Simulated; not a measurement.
# W2Te4, HSE06: a self-consistent calculation at fixed positions

Program: an electronic-structure code (development build), plane waves with its own PAW datasets. The cell is a known structure type with other elements put in, at an estimated volume. It was generated, and needn't be a real material.

## Input

Lengths are in Å, energies in eV and positions fractional. Keys for the starting density, mixing and convergence are left out.

```yaml
crystal:
  lattice:
    - [3.486819, 0.0, 0.0]
    - [-1.74341, 3.019679, 0.0]
    - [0.0, 0.0, 13.768792]
  atoms:
    - { symbol: W, position: [0.33333, 0.66667, 0.25] }
    - { symbol: W, position: [0.66666, 0.33333, 0.75] }
    - { symbol: Te, position: [0.33333, 0.66667, 0.6211] }
    - { symbol: Te, position: [0.66666, 0.33333, 0.1211] }
    - { symbol: Te, position: [0.33333, 0.66667, 0.8789] }
    - { symbol: Te, position: [0.66667, 0.33334, 0.3789] }
kpoints:
  mp_grid: { grid: [4, 4, 1], shift: [0, 0, 0] }
magnetization:
  spin_polarized: false
scf:
  occupations: { method: fermi_dirac, width: 0.0152 }
hamiltonian:
  pseudopotentials: { kind: paw }
  xc: hse06
basis:
  ecutwfc: 420
```

## Result

The hybrid ran on the mesh above. Its free energy and density were then corrected to a 6×6×2 mesh, by adding the change that a PBE run showed between the two meshes.

- Free energy: -48709.4545 eV per cell, -8118.2424 eV per atom (its zero depends on the PAW datasets)
- Valence electrons: 92
- k-points at the start of the run: 4
- Spin: not polarised

Electrons near each atom are the smooth valence density's integral over a sphere (radii in Å: W 1.40, Te 1.40). The spheres may overlap, only waves up to 11 Å⁻¹ are summed, and the values aren't ionic charges.

| Atom | Electrons |
|---|---|
| W 1 | 12.50 |
| W 2 | 12.50 |
| Te 3 | 14.31 |
| Te 4 | 14.31 |
| Te 5 | 14.31 |
| Te 6 | 14.31 |

Long-wave Fourier components of the smooth valence density, as its integral over the cell times exp(-iG·r), in electrons:

| h k l | d, Å | Re | Im |
|---|---|---|---|
| 0 0 2 | 6.884 | -21.6 | 0.00 |
| 0 0 4 | 3.442 | -24.8 | 0.00 |
| 0 1 0 | 3.020 | -26.3 | 0.00 |
| 1 0 0 | 3.020 | -26.3 | 0.00 |
| 1 -1 0 | 3.020 | -26.3 | 0.00 |
| 0 1 1 | 2.950 | -9.67 | 0.00 |
| 0 1 -1 | 2.950 | 9.67 | 0.00 |
| 1 -1 1 | 2.950 | -9.67 | 0.00 |
| 1 -1 -1 | 2.950 | 9.67 | 0.00 |
| 1 0 1 | 2.950 | 9.67 | 0.00 |
| 1 0 -1 | 2.950 | -9.67 | 0.00 |
| 0 1 2 | 2.765 | 5.64 | 0.00 |
| 0 1 -2 | 2.765 | 5.64 | 0.00 |
| 1 0 2 | 2.765 | 5.64 | 0.00 |

This state isn't known to be the ground state.
